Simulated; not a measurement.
# O3PbTi, r2SCAN: a self-consistent calculation at fixed positions

Program: an electronic-structure code (development build), plane waves with its own PAW datasets. The cell is strained, with displaced atoms. It was generated, and needn't be a real material.

## Input

Lengths are in Å, energies in eV and positions fractional. Keys for the starting density, mixing and convergence are left out.

```yaml
crystal:
  lattice:
    - [3.93312585, -0.01688332, 0.04031872]
    - [-0.01688332, 3.95563862, -0.03299768]
    - [0.04270341, -0.03494936, 4.15310596]
  atoms:
    - { symbol: O, position: [0.49545698, 0.99500801, 0.61883338] }
    - { symbol: O, position: [0.0049866, 0.50304565, 0.61325113] }
    - { symbol: O, position: [0.48312428, 0.49720959, 0.13804462] }
    - { symbol: Pb, position: [0.99041433, 0.00856326, 0.99382464] }
    - { symbol: Ti, position: [0.5076904, 0.49388968, 0.52586303] }
kpoints:
  mp_grid: { grid: [5, 5, 4], shift: [0.0, 0.5, 0.0] }
magnetization:
  spin_polarized: false
scf:
  occupations: { method: fermi_dirac }
hamiltonian:
  pseudopotentials: { kind: paw }
  xc: r2scan
basis:
  ecutwfc: 500
```

## Result

- Free energy: -16135.5451 eV per cell, -3227.1090 eV per atom (its zero depends on the PAW datasets)
- Energy extrapolated to zero smearing: -16135.5451 eV per cell
- Valence electrons: 44
- k-points at the start of the run: 51
- Spin: not polarised

Electrons near each atom are the smooth valence density's integral over a sphere (radii in Å: O 0.95, Pb 1.40, Ti 1.40). The spheres may overlap, only waves up to 11 Å⁻¹ are summed, and the values aren't ionic charges.

| Atom | Electrons |
|---|---|
| O 1 | 5.73 |
| O 2 | 5.73 |
| O 3 | 5.84 |
| Pb 4 | 11.82 |
| Ti 5 | 12.43 |

Long-wave Fourier components of the smooth valence density, as the integral over the cell of the density times exp(-iG·r), in electrons:

| h k l | d, Å | Re | Im |
|---|---|---|---|
| 0 0 1 | 4.152 | -3.51 | 4.74 |
| 0 1 0 | 3.955 | -4.34 | -0.66 |
| 1 0 0 | 3.932 | -4.31 | 0.12 |
| 0 1 -1 | 2.888 | 11.4 | -2.95 |
| 1 0 1 | 2.885 | 10.8 | 2.37 |
| 0 1 1 | 2.840 | 11.0 | 2.25 |
| 1 0 -1 | 2.826 | 11.1 | -2.32 |
| 1 -1 0 | 2.800 | 9.28 | 0.65 |
| 1 1 0 | 2.777 | 9.27 | 0.47 |
| 1 -1 1 | 2.350 | 8.06 | -5.41 |
| 1 1 1 | 2.311 | 7.97 | -6.16 |
| 1 1 -1 | 2.305 | 7.18 | 6.94 |
| 1 -1 -1 | 2.294 | 7.24 | 7.79 |
| 0 0 2 | 2.076 | 9.44 | -10.8 |

This state isn't known to be the ground state.
